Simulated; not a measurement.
# Cu2Al2Ca, r2SCAN: a self-consistent calculation at fixed positions

Program: an electronic-structure code (development build), plane waves with its own PAW datasets. The cell is a known structure type with other elements put in, at an estimated volume. It was generated, and needn't be a real material.

## Input

Lengths are in Å, energies in eV and positions fractional. Keys for the starting density, mixing and convergence are left out.

```yaml
crystal:
  lattice:
    - [0.0, 4.079364, 0.0]
    - [4.079364, 0.0, 0.0]
    - [2.039682, 2.039682, -4.948032]
  atoms:
    - { symbol: Cu, position: [0.25, 0.75, 0.5] }
    - { symbol: Cu, position: [0.75, 0.25, 0.5] }
    - { symbol: Al, position: [0.3711, 0.3711, 0.2578] }
    - { symbol: Al, position: [0.6289, 0.6289, 0.7422] }
    - { symbol: Ca, position: [0.0, 0.0, 0.0] }
kpoints:
  mp_grid: { grid: [5, 5, 4], shift: [0.5, 0.5, 0.5] }
magnetization:
  spin_polarized: false
scf:
  occupations: { method: fermi_dirac, width: 0.0226 }
  lower_state_search: "off"
hamiltonian:
  pseudopotentials: { kind: paw }
  xc: r2scan
basis:
  ecutwfc: 500
```

## Result

- Free energy: -16165.8688 eV per cell, -3233.1738 eV per atom (its zero depends on the PAW datasets)
- Energy extrapolated to zero smearing: -16165.8664 eV per cell
- Valence electrons: 54
- k-points at the start of the run: 30
- Spin: not polarised

Electrons near each atom are the smooth valence density's integral over a sphere (radii in Å: Cu 1.40, Al 1.40, Ca 1.40). The spheres may overlap, only waves up to 11 Å⁻¹ are summed, and the values aren't ionic charges.

| Atom | Electrons |
|---|---|
| Cu 1 | 18.84 |
| Cu 2 | 18.84 |
| Al 3 | 2.42 |
| Al 4 | 2.42 |
| Ca 5 | 8.55 |

Long-wave Fourier components of the smooth valence density, as its integral over the cell times exp(-iG·r), in electrons:

| h k l | d, Å | Re | Im |
|---|---|---|---|
| 0 0 1 | 4.948 | -26.6 | 0.00 |
| 0 1 0 | 3.772 | 5.16 | 0.00 |
| 0 1 1 | 3.772 | 5.16 | 0.00 |
| 1 0 0 | 3.772 | 5.16 | 0.00 |
| 1 0 1 | 3.772 | 5.16 | 0.00 |
| 1 1 1 | 2.885 | -22.4 | 0.00 |
| 1 -1 0 | 2.885 | -22.4 | 0.00 |
| 0 1 2 | 2.565 | 5.10 | 0.00 |
| 0 1 -1 | 2.565 | 5.10 | 0.00 |
| 1 0 2 | 2.565 | 5.10 | 0.00 |
| 1 0 -1 | 2.565 | 5.10 | 0.00 |
| 1 1 0 | 2.492 | 31.1 | 0.00 |
| 1 1 2 | 2.492 | 31.1 | 0.00 |
| 1 -1 1 | 2.492 | 31.1 | 0.00 |

This state isn't known to be the ground state.
